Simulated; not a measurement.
# SmCd, PBE: a self-consistent calculation at fixed positions

Program: an electronic-structure code (development build), plane waves with its own PAW datasets. The cell is a known structure type with other elements put in, then strained and with its atoms displaced. It was generated, and needn't be a real material.

## Input

Lengths are in Å, energies in eV and positions fractional. Keys for the starting density, mixing and convergence are left out.

```yaml
crystal:
  lattice:
    - [4.048648, -0.011407, -0.080555]
    - [-0.011407, 3.850012, 0.046616]
    - [-0.080555, 0.046616, 3.964856]
  atoms:
    - { symbol: Sm, position: [0.988438, 0.993386, 0.997859] }
    - { symbol: Cd, position: [0.503505, 0.515874, 0.498307] }
kpoints:
  mp_grid: { grid: [5, 5, 5], shift: [0.5, 0.0, 0.0] }
magnetization:
  spin_polarized: false
scf:
  occupations: { method: fermi_dirac }
  lower_state_search: "off"
hamiltonian:
  pseudopotentials: { kind: paw }
  xc: pbe
basis:
  ecutwfc: 420
```

## Result

- Free energy: -16495.0772 eV per cell, -8247.5386 eV per atom (its zero depends on the PAW datasets)
- Energy extrapolated to zero smearing: -16494.6562 eV per cell
- Valence electrons: 36
- k-points at the start of the run: 63
- Spin: not polarised

Electrons near each atom are the smooth valence density's integral over a sphere (radii in Å: Sm 1.40, Cd 1.40). The spheres may overlap, only waves up to 11 Å⁻¹ are summed, and the values aren't ionic charges.

| Atom | Electrons |
|---|---|
| Sm 1 | 13.63 |
| Cd 2 | 18.74 |

Long-wave Fourier components of the smooth valence density, as its integral over the cell times exp(-iG·r), in electrons:

| h k l | d, Å | Re | Im |
|---|---|---|---|
| 1 0 0 | 4.046 | -4.95 | 1.15 |
| 0 0 1 | 3.962 | -4.94 | -0.02 |
| 0 1 0 | 3.849 | -4.89 | 2.00 |
| 1 0 -1 | 2.889 | 21.4 | 0.06 |
| 1 -1 0 | 2.796 | 20.8 | 1.24 |
| 0 1 1 | 2.794 | 20.8 | -0.69 |
| 1 1 0 | 2.782 | 20.6 | -0.63 |
| 1 0 1 | 2.776 | 20.7 | 0.55 |
| 0 1 -1 | 2.728 | 20.3 | -1.16 |
| 1 -1 -1 | 2.334 | -4.22 | -0.61 |
| 1 1 -1 | 2.288 | -4.15 | 2.06 |
| 1 1 1 | 2.265 | -4.17 | 1.98 |
| 1 -1 1 | 2.237 | -4.13 | -0.64 |
| 2 0 0 | 2.023 | 14.6 | 0.35 |

This state isn't known to be the ground state.
